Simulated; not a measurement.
# CuSr7F16, r2SCAN: a self-consistent calculation at fixed positions

Program: an electronic-structure code (development build), plane waves with its own PAW datasets. The cell is a crystal's, with a point defect. It was generated, and needn't be a real material.

## Input

Lengths are in Å, energies in eV and positions fractional. Keys for the starting density, mixing and convergence are left out.

```yaml
crystal:
  lattice:
    - [0.0, 5.7785058, 5.7785058]
    - [5.7785058, 0.0, 5.7785058]
    - [5.7785058, 5.7785058, 0.0]
  atoms:
    - { symbol: Cu, position: [0.0, 0.0, 0.0], spin: 1.0 }
    - { symbol: Sr, position: [0.0, 0.0, 0.5] }
    - { symbol: Sr, position: [0.0, 0.5, 0.0] }
    - { symbol: Sr, position: [0.0, 0.5, 0.5] }
    - { symbol: Sr, position: [0.5, 0.0, 0.0] }
    - { symbol: Sr, position: [0.5, 0.0, 0.5] }
    - { symbol: Sr, position: [0.5, 0.5, 0.0] }
    - { symbol: Sr, position: [0.5, 0.5, 0.5] }
    - { symbol: F, position: [0.126065142, 0.126065142, 0.126065142] }
    - { symbol: F, position: [0.126065142, 0.126065142, 0.621804574] }
    - { symbol: F, position: [0.126065142, 0.621804574, 0.126065142] }
    - { symbol: F, position: [0.125, 0.625, 0.625] }
    - { symbol: F, position: [0.621804574, 0.126065142, 0.126065142] }
    - { symbol: F, position: [0.625, 0.125, 0.625] }
    - { symbol: F, position: [0.625, 0.625, 0.125] }
    - { symbol: F, position: [0.625, 0.625, 0.625] }
    - { symbol: F, position: [0.375, 0.375, 0.375] }
    - { symbol: F, position: [0.375, 0.375, 0.875] }
    - { symbol: F, position: [0.375, 0.875, 0.375] }
    - { symbol: F, position: [0.378195426, 0.873934858, 0.873934858] }
    - { symbol: F, position: [0.875, 0.375, 0.375] }
    - { symbol: F, position: [0.873934858, 0.378195426, 0.873934858] }
    - { symbol: F, position: [0.873934858, 0.873934858, 0.378195426] }
    - { symbol: F, position: [0.873934858, 0.873934858, 0.873934858] }
kpoints:
  mp_grid: { grid: [3, 3, 3], shift: [0.0, 0.0, 0.0] }
magnetization:
  spin_polarized: true
scf:
  occupations: { method: fermi_dirac }
hamiltonian:
  pseudopotentials: { kind: paw }
  xc: r2scan
basis:
  ecutwfc: 500
```

## Result

- Free energy: -44518.4861 eV per cell, -1854.9369 eV per atom (its zero depends on the PAW datasets)
- Energy extrapolated to zero smearing: -44518.3882 eV per cell
- Valence electrons: 201
- k-points at the start of the run: 4
- Spin: collinear

Electrons near each atom are the smooth valence density's integral over a sphere (radii in Å: Cu 1.40, Sr 1.40, F 0.96). The spheres may overlap, only waves up to 11 Å⁻¹ are summed, and the values aren't ionic charges. The spin moments are the program's own, from other spheres that don't overlap.

| Atom | Electrons | Spin moment, μB |
|---|---|---|
| Cu 1 | 17.45 | 0.67 |
| Sr 2 | 8.04 | 0.00 |
| Sr 3 | 8.04 | 0.00 |
| Sr 4 | 8.04 | 0.00 |
| Sr 5 | 8.04 | 0.00 |
| Sr 6 | 8.04 | 0.00 |
| Sr 7 | 8.04 | 0.00 |
| Sr 8 | 8.07 | 0.00 |
| F 9 | 6.71 | 0.04 |
| F 10 | 6.71 | 0.04 |
| F 11 | 6.71 | 0.04 |
| F 12 | 6.75 | 0.00 |
| F 13 | 6.71 | 0.04 |
| F 14 | 6.75 | 0.00 |
| F 15 | 6.75 | 0.00 |
| F 16 | 6.75 | 0.00 |
| F 17 | 6.75 | 0.00 |
| F 18 | 6.75 | 0.00 |
| F 19 | 6.75 | 0.00 |
| F 20 | 6.71 | 0.04 |
| F 21 | 6.75 | 0.00 |
| F 22 | 6.71 | 0.04 |
| F 23 | 6.71 | 0.04 |
| F 24 | 6.71 | 0.04 |

Long-wave Fourier components of the smooth valence density, as its integral over the cell times exp(-iG·r), in electrons:

| h k l | d, Å | Re | Im |
|---|---|---|---|
| 0 1 0 | 6.672 | 9.03 | 0.00 |
| 1 0 0 | 6.672 | 9.03 | 0.00 |
| 1 1 1 | 6.672 | 9.03 | 0.00 |
| 0 0 1 | 6.672 | 9.03 | 0.00 |
| 0 1 1 | 5.779 | 8.82 | 0.00 |
| 1 0 1 | 5.779 | 8.82 | 0.00 |
| 1 1 0 | 5.779 | 8.82 | 0.00 |
| 0 1 -1 | 4.086 | 9.65 | 0.00 |
| 1 0 -1 | 4.086 | 9.65 | 0.00 |
| 1 1 2 | 4.086 | 9.65 | 0.00 |
| 1 2 1 | 4.086 | 9.65 | 0.00 |
| 1 -1 0 | 4.086 | 9.65 | 0.00 |
| 2 1 1 | 4.086 | 9.65 | 0.00 |
| 0 1 2 | 3.485 | 9.64 | 0.00 |

A later search on this cell and these settings reached a state 1.8 meV per atom lower, so the state above isn't the ground state.
